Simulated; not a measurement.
# La2Cu2Ge4, PBE: a self-consistent calculation at fixed positions

Program: an electronic-structure code (development build), plane waves with its own PAW datasets. The cell is a known structure type with other elements put in, at an estimated volume. It was generated, and needn't be a real material.

## Input

Lengths are in Å, energies in eV and positions fractional. Keys for the starting density, mixing and convergence are left out.

```yaml
crystal:
  lattice:
    - [4.292121, 0.0, 0.0]
    - [2.146061, -9.053293, 0.0]
    - [0.0, 0.0, -4.171274]
  atoms:
    - { symbol: La, position: [0.1052, 0.7896, 0.75] }
    - { symbol: La, position: [0.8948, 0.2104, 0.25] }
    - { symbol: Cu, position: [0.7478, 0.5044, 0.75] }
    - { symbol: Cu, position: [0.2522, 0.4956, 0.25] }
    - { symbol: Ge, position: [0.455, 0.09, 0.75] }
    - { symbol: Ge, position: [0.545, 0.91, 0.25] }
    - { symbol: Ge, position: [0.316, 0.368, 0.75] }
    - { symbol: Ge, position: [0.684, 0.632, 0.25] }
kpoints:
  mp_grid: { grid: [4, 2, 4], shift: [0.0, 0.5, 0.0] }
magnetization:
  spin_polarized: false
scf:
  occupations: { method: gaussian, width: 0.0673 }
  lower_state_search: "off"
hamiltonian:
  pseudopotentials: { kind: paw }
  xc: pbe
basis:
  ecutwfc: 420
```

## Result

- Free energy: -42935.0026 eV per cell, -5366.8753 eV per atom (its zero depends on the PAW datasets)
- Energy extrapolated to zero smearing: -42934.9971 eV per cell
- Valence electrons: 116
- k-points at the start of the run: 12
- Spin: not polarised

Electrons near each atom are the smooth valence density's integral over a sphere (radii in Å: La 1.40, Cu 1.40, Ge 1.40). The spheres may overlap, only waves up to 11 Å⁻¹ are summed, and the values aren't ionic charges.

| Atom | Electrons |
|---|---|
| La 1 | 8.21 |
| La 2 | 8.21 |
| Cu 3 | 18.78 |
| Cu 4 | 18.78 |
| Ge 5 | 13.04 |
| Ge 6 | 13.04 |
| Ge 7 | 13.20 |
| Ge 8 | 13.20 |

Long-wave Fourier components of the smooth valence density, as its integral over the cell times exp(-iG·r), in electrons:

| h k l | d, Å | Re | Im |
|---|---|---|---|
| 0 1 0 | 9.053 | -27.5 | 0.00 |
| 0 2 0 | 4.527 | 29.4 | 0.00 |
| 1 0 0 | 4.176 | -21.4 | 0.00 |
| 1 1 0 | 4.176 | -21.4 | 0.00 |
| 0 1 1 | 3.788 | 16.1 | 0.00 |
| 0 1 -1 | 3.788 | -16.1 | 0.00 |
| 1 -1 0 | 3.498 | 3.34 | 0.00 |
| 1 2 0 | 3.498 | 3.32 | 0.00 |
| 0 2 1 | 3.067 | -4.00 | 0.00 |
| 0 2 -1 | 3.067 | 4.00 | 0.00 |
| 0 3 0 | 3.018 | -21.5 | 0.00 |
| 1 0 1 | 2.951 | -1.37 | 0.00 |
| 1 0 -1 | 2.951 | 1.37 | 0.00 |
| 1 1 1 | 2.951 | 1.38 | 0.00 |

This state isn't known to be the ground state.
